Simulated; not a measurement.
# H16Pt4Na8Sb, a composed functional: a self-consistent calculation at fixed positions

Program: an electronic-structure code (development build), plane waves with its own PAW datasets. The cell is a crystal's, with a point defect. It was generated, and needn't be a real material.

## Input

Lengths are in Å, energies in eV and positions fractional. Keys for the starting density, mixing and convergence are left out.

```yaml
crystal:
  lattice:
    - [-5.398528, 0.035977, 6.986995]
    - [5.347209, 0.037184, 6.947222]
    - [0.000604, 5.373123, 0.02835]
  atoms:
    - { symbol: H, position: [0.392977, 0.103558, 0.712831] }
    - { symbol: H, position: [0.393787, 0.606203, 0.217695] }
    - { symbol: H, position: [0.891959, 0.107606, 0.213704] }
    - { symbol: H, position: [0.894468, 0.603365, 0.714528] }
    - { symbol: H, position: [0.106359, 0.388279, 0.71859] }
    - { symbol: H, position: [0.106973, 0.895849, 0.219068] }
    - { symbol: H, position: [0.605392, 0.39374, 0.217116] }
    - { symbol: H, position: [0.611971, 0.883848, 0.710907] }
    - { symbol: H, position: [0.107816, 0.394687, 0.283695] }
    - { symbol: H, position: [0.10461, 0.894534, 0.790932] }
    - { symbol: H, position: [0.606632, 0.390175, 0.786373] }
    - { symbol: H, position: [0.604469, 0.895125, 0.293199] }
    - { symbol: H, position: [0.393725, 0.109698, 0.277562] }
    - { symbol: H, position: [0.39958, 0.607609, 0.793966] }
    - { symbol: H, position: [0.892978, 0.106394, 0.786246] }
    - { symbol: H, position: [0.897144, 0.603392, 0.283404] }
    - { symbol: Pt, position: [0.002693, 0.995933, 0.002043] }
    - { symbol: Pt, position: [0.999193, 0.494423, 0.505205] }
    - { symbol: Pt, position: [0.500438, 0.004202, 0.49017] }
    - { symbol: Pt, position: [0.496884, 0.499917, 0.001623] }
    - { symbol: Na, position: [0.126858, 0.123468, 0.50542] }
    - { symbol: Na, position: [0.122839, 0.623083, 0.990345] }
    - { symbol: Na, position: [0.626493, 0.124175, 0.999914] }
    - { symbol: Na, position: [0.624415, 0.630413, 0.503721] }
    - { symbol: Na, position: [0.375068, 0.374671, 0.497195] }
    - { symbol: Na, position: [0.379646, 0.873949, 0.997646] }
    - { symbol: Na, position: [0.874419, 0.374987, 0.999076] }
    - { symbol: Na, position: [0.87863, 0.882064, 0.50851] }
    - { symbol: Sb, position: [0.787219, 0.7349, 0.916273] }
kpoints:
  mp_grid: { grid: [2, 2, 4], shift: [0.0, 0.0, 0.0] }
magnetization:
  spin_polarized: false
scf:
  occupations: { method: fermi_dirac }
  lower_state_search: "off"
hamiltonian:
  pseudopotentials: { kind: paw }
  xc: { exchange: slater, correlation: pbe }
basis:
  ecutwfc: 420
```

## Result

- Free energy: -66778.4143 eV per cell, -2302.7039 eV per atom (its zero depends on the PAW datasets)
- Energy extrapolated to zero smearing: -66778.3604 eV per cell
- Valence electrons: 175
- k-points at the start of the run: 12
- Spin: not polarised

Electrons near each atom are the smooth valence density's integral over a sphere (radii in Å: H 0.66, Pt 1.40, Na 1.40, Sb 1.40). The spheres may overlap, only waves up to 11 Å⁻¹ are summed, and the values aren't ionic charges.

| Atom | Electrons |
|---|---|
| H 1 | 0.66 |
| H 2 | 0.67 |
| H 3 | 0.66 |
| H 4 | 0.79 |
| H 5 | 0.67 |
| H 6 | 0.68 |
| H 7 | 0.67 |
| H 8 | 0.64 |
| H 9 | 0.64 |
| H 10 | 0.71 |
| H 11 | 0.65 |
| H 12 | 0.72 |
| H 13 | 0.67 |
| H 14 | 0.71 |
| H 15 | 0.65 |
| H 16 | 0.66 |
| Pt 17 | 17.43 |
| Pt 18 | 17.42 |
| Pt 19 | 17.42 |
| Pt 20 | 17.43 |
| Na 21 | 8.25 |
| Na 22 | 8.30 |
| Na 23 | 8.26 |
| Na 24 | 8.30 |
| Na 25 | 8.25 |
| Na 26 | 8.25 |
| Na 27 | 8.28 |
| Na 28 | 8.35 |
| Sb 29 | 13.19 |

Long-wave Fourier components of the smooth valence density, as the integral over the cell of the density times exp(-iG·r), in electrons:

| h k l | d, Å | Re | Im |
|---|---|---|---|
| 1 0 0 | 8.540 | 3.13 | 13.1 |
| 0 1 0 | 8.479 | -0.82 | 13.0 |
| 1 1 0 | 6.967 | -13.0 | 2.03 |
| 0 0 1 | 5.373 | 11.0 | 6.75 |
| 1 -1 0 | 5.373 | 12.0 | -3.62 |
| 1 0 1 | 4.561 | -3.39 | 13.0 |
| 0 1 1 | 4.552 | -8.03 | 9.43 |
| 1 0 -1 | 4.535 | 7.91 | 6.08 |
| 0 1 -1 | 4.525 | 4.89 | 12.9 |
| 1 1 1 | 4.276 | 47.7 | -3.61 |
| 2 1 0 | 4.275 | -3.48 | -11.1 |
| 2 0 0 | 4.270 | 49.4 | 5.13 |
| 1 2 0 | 4.252 | 0.64 | -9.22 |
| 0 2 0 | 4.239 | 47.8 | -1.14 |

This state isn't known to be the ground state.
